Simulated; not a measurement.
# Ba2ZnN2, LDA: a self-consistent calculation at fixed positions

Program: an electronic-structure code (development build), plane waves with its own PAW datasets. The cell matches entry 1005020 of the Crystallography Open Database, at 0.980 times its volume per atom.

## Input

Lengths are in Å, energies in eV and positions fractional. Keys for the starting density, mixing and convergence are left out.

```yaml
crystal:
  lattice:
    - [0.0, 4.123903, 0.0]
    - [4.123903, 0.0, 0.0]
    - [2.061951, 2.061951, -6.483327]
  atoms:
    - { symbol: Ba, position: [0.3443, 0.3443, 0.3114] }
    - { symbol: Ba, position: [0.6557, 0.6557, 0.6886] }
    - { symbol: Zn, position: [0.0, 0.0, 0.0] }
    - { symbol: "N", position: [0.1411, 0.1411, 0.7178] }
    - { symbol: "N", position: [0.8589, 0.8589, 0.2822] }
kpoints:
  mp_grid: { grid: [5, 5, 3], shift: [0.5, 0.5, 0.5] }
magnetization:
  spin_polarized: false
scf:
  occupations: { method: methfessel_paxton, width: 0.0238 }
  lower_state_search: "off"
hamiltonian:
  pseudopotentials: { kind: paw }
  xc: lda
basis:
  ecutwfc: 420
```

## Result

- Free energy: -15555.9037 eV per cell, -3111.1807 eV per atom (its zero depends on the PAW datasets)
- Energy extrapolated to zero smearing: -15555.9037 eV per cell
- Valence electrons: 42
- k-points at the start of the run: 24
- Spin: not polarised

Electrons near each atom are the smooth valence density's integral over a sphere (radii in Å: Ba 1.40, Zn 1.40, N 1.02). The spheres may overlap, only waves up to 11 Å⁻¹ are summed, and the values aren't ionic charges.

| Atom | Electrons |
|---|---|
| Ba 1 | 7.40 |
| Ba 2 | 7.40 |
| Zn 3 | 12.01 |
| N 4 | 4.71 |
| N 5 | 4.71 |

Long-wave Fourier components of the smooth valence density, as its integral over the cell times exp(-iG·r), in electrons:

| h k l | d, Å | Re | Im |
|---|---|---|---|
| 0 0 1 | 6.483 | 3.17 | 0.00 |
| 0 1 0 | 3.930 | 9.13 | 0.00 |
| 0 1 1 | 3.930 | 9.13 | 0.00 |
| 1 0 0 | 3.930 | 9.13 | 0.00 |
| 1 0 1 | 3.930 | 9.13 | 0.00 |
| 0 0 2 | 3.242 | -4.07 | 0.00 |
| 0 1 2 | 2.984 | 8.89 | 0.00 |
| 0 1 -1 | 2.984 | 8.89 | 0.00 |
| 1 0 2 | 2.984 | 8.89 | 0.00 |
| 1 0 -1 | 2.984 | 8.89 | 0.00 |
| 1 1 1 | 2.916 | 21.5 | 0.00 |
| 1 -1 0 | 2.916 | 21.5 | 0.00 |
| 1 1 2 | 2.659 | 4.49 | 0.00 |
| 1 1 0 | 2.659 | 4.49 | 0.00 |

This state isn't known to be the ground state.
